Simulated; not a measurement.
# Ag2Sb2, a composed functional: a self-consistent calculation at fixed positions

Program: an electronic-structure code (development build), plane waves with its own PAW datasets. The cell is a known structure type with other elements put in, at an estimated volume. It was generated, and needn't be a real material.

## Input

Lengths are in Å, energies in eV and positions fractional. Keys for the starting density, mixing and convergence are left out.

```yaml
crystal:
  lattice:
    - [2.141163, 3.708603, 0.0]
    - [-2.141163, 3.708603, 0.0]
    - [0.0, 0.0, 6.057663]
  atoms:
    - { symbol: Ag, position: [0.0, 0.0, 0.0] }
    - { symbol: Ag, position: [0.0, 0.0, 0.5] }
    - { symbol: Sb, position: [0.3333, 0.3334, 0.25] }
    - { symbol: Sb, position: [0.6666, 0.6667, 0.75] }
kpoints:
  mp_grid: { grid: [5, 5, 3], shift: [0.0, 0.0, 0.5] }
magnetization:
  spin_polarized: false
scf:
  occupations: { method: fermi_dirac }
  lower_state_search: "off"
hamiltonian:
  pseudopotentials: { kind: paw }
  xc: { exchange: r2scan, correlation: pbe }
basis:
  ecutwfc: 500
```

## Result

- Free energy: -28203.7650 eV per cell, -7050.9412 eV per atom (its zero depends on the PAW datasets)
- Energy extrapolated to zero smearing: -28203.7233 eV per cell
- Valence electrons: 68
- k-points at the start of the run: 18
- Spin: not polarised

Electrons near each atom are the smooth valence density's integral over a sphere (radii in Å: Ag 1.40, Sb 1.40). The spheres may overlap, only waves up to 11 Å⁻¹ are summed, and the values aren't ionic charges.

| Atom | Electrons |
|---|---|
| Ag 1 | 18.09 |
| Ag 2 | 18.09 |
| Sb 3 | 13.01 |
| Sb 4 | 13.01 |

Long-wave Fourier components of the smooth valence density, as its integral over the cell times exp(-iG·r), in electrons:

| h k l | d, Å | Re | Im |
|---|---|---|---|
| 1 0 0 | 3.709 | 18.4 | 0.00 |
| 0 1 0 | 3.709 | 18.4 | 0.00 |
| 1 1 0 | 3.709 | 18.4 | 0.00 |
| 1 0 1 | 3.163 | -15.9 | -0.01 |
| 1 0 -1 | 3.163 | 15.9 | 0.01 |
| 0 1 1 | 3.163 | -15.9 | 0.01 |
| 0 1 -1 | 3.163 | 15.9 | -0.01 |
| 1 1 1 | 3.163 | 15.9 | 0.00 |
| 1 1 -1 | 3.163 | -15.9 | 0.00 |
| 0 0 2 | 3.029 | 7.57 | 0.00 |
| 0 1 2 | 2.346 | 27.3 | 0.00 |
| 0 1 -2 | 2.346 | 27.3 | 0.00 |
| 1 0 2 | 2.346 | 27.3 | 0.00 |
| 1 0 -2 | 2.346 | 27.3 | 0.00 |

This state isn't known to be the ground state.
